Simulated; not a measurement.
# Ca4Se4, PBE: a self-consistent calculation at fixed positions

Program: an electronic-structure code (development build), plane waves with its own PAW datasets. The cell is strained, with displaced atoms. It was generated, and needn't be a real material.

## Input

Lengths are in Å, energies in eV and positions fractional. Keys for the starting density, mixing and convergence are left out.

```yaml
crystal:
  lattice:
    - [-2.993271, 3.112002, 5.953348]
    - [3.040463, -3.032762, 5.937323]
    - [2.852141, 2.907656, 0.031608]
  atoms:
    - { symbol: Ca, position: [0.999901, 0.008655, 0.969166] }
    - { symbol: Ca, position: [0.009082, 0.486863, 0.507792] }
    - { symbol: Ca, position: [0.496537, 0.013584, 0.542923] }
    - { symbol: Ca, position: [0.501894, 0.515355, 0.003175] }
    - { symbol: Se, position: [0.211087, 0.258951, 0.997145] }
    - { symbol: Se, position: [0.232801, 0.733432, 0.488691] }
    - { symbol: Se, position: [0.751625, 0.23936, 0.487613] }
    - { symbol: Se, position: [0.755476, 0.774002, 0.961348] }
kpoints:
  mp_grid: { grid: [3, 3, 5], shift: [0.5, 0.0, 0.5] }
magnetization:
  spin_polarized: false
scf:
  occupations: { method: fermi_dirac }
  lower_state_search: "off"
hamiltonian:
  pseudopotentials: { kind: paw }
  xc: pbe
basis:
  ecutwfc: 420
```

## Result

- Free energy: -29159.3024 eV per cell, -3644.9128 eV per atom (its zero depends on the PAW datasets)
- Energy extrapolated to zero smearing: -29159.3024 eV per cell
- Valence electrons: 104
- k-points at the start of the run: 23
- Spin: not polarised

Electrons near each atom are the smooth valence density's integral over a sphere (radii in Å: Ca 1.40, Se 1.40). The spheres may overlap, only waves up to 11 Å⁻¹ are summed, and the values aren't ionic charges.

| Atom | Electrons |
|---|---|
| Ca 1 | 8.49 |
| Ca 2 | 8.51 |
| Ca 3 | 8.43 |
| Ca 4 | 8.39 |
| Se 5 | 15.18 |
| Se 6 | 15.13 |
| Se 7 | 15.13 |
| Se 8 | 15.10 |

Long-wave Fourier components of the smooth valence density, as its integral over the cell times exp(-iG·r), in electrons:

| h k l | d, Å | Re | Im |
|---|---|---|---|
| 1 0 0 | 6.986 | 5.92 | -0.03 |
| 0 1 0 | 6.962 | 0.88 | -1.24 |
| 1 1 0 | 5.945 | 0.11 | 2.82 |
| 1 -1 0 | 4.305 | -0.58 | 7.70 |
| 0 0 1 | 4.072 | -0.19 | 4.84 |
| 2 1 0 | 3.605 | -4.49 | 0.13 |
| 1 2 0 | 3.595 | -7.78 | 2.33 |
| 1 0 1 | 3.555 | -0.97 | 0.52 |
| 0 1 -1 | 3.524 | 4.21 | -2.31 |
| 0 1 1 | 3.505 | -0.77 | 4.03 |
| 2 0 0 | 3.493 | -21.3 | -7.79 |
| 1 0 -1 | 3.482 | 4.14 | 0.47 |
| 0 2 0 | 3.481 | -22.3 | -1.09 |
| 1 1 1 | 3.384 | -22.2 | -10.1 |

This state isn't known to be the ground state.
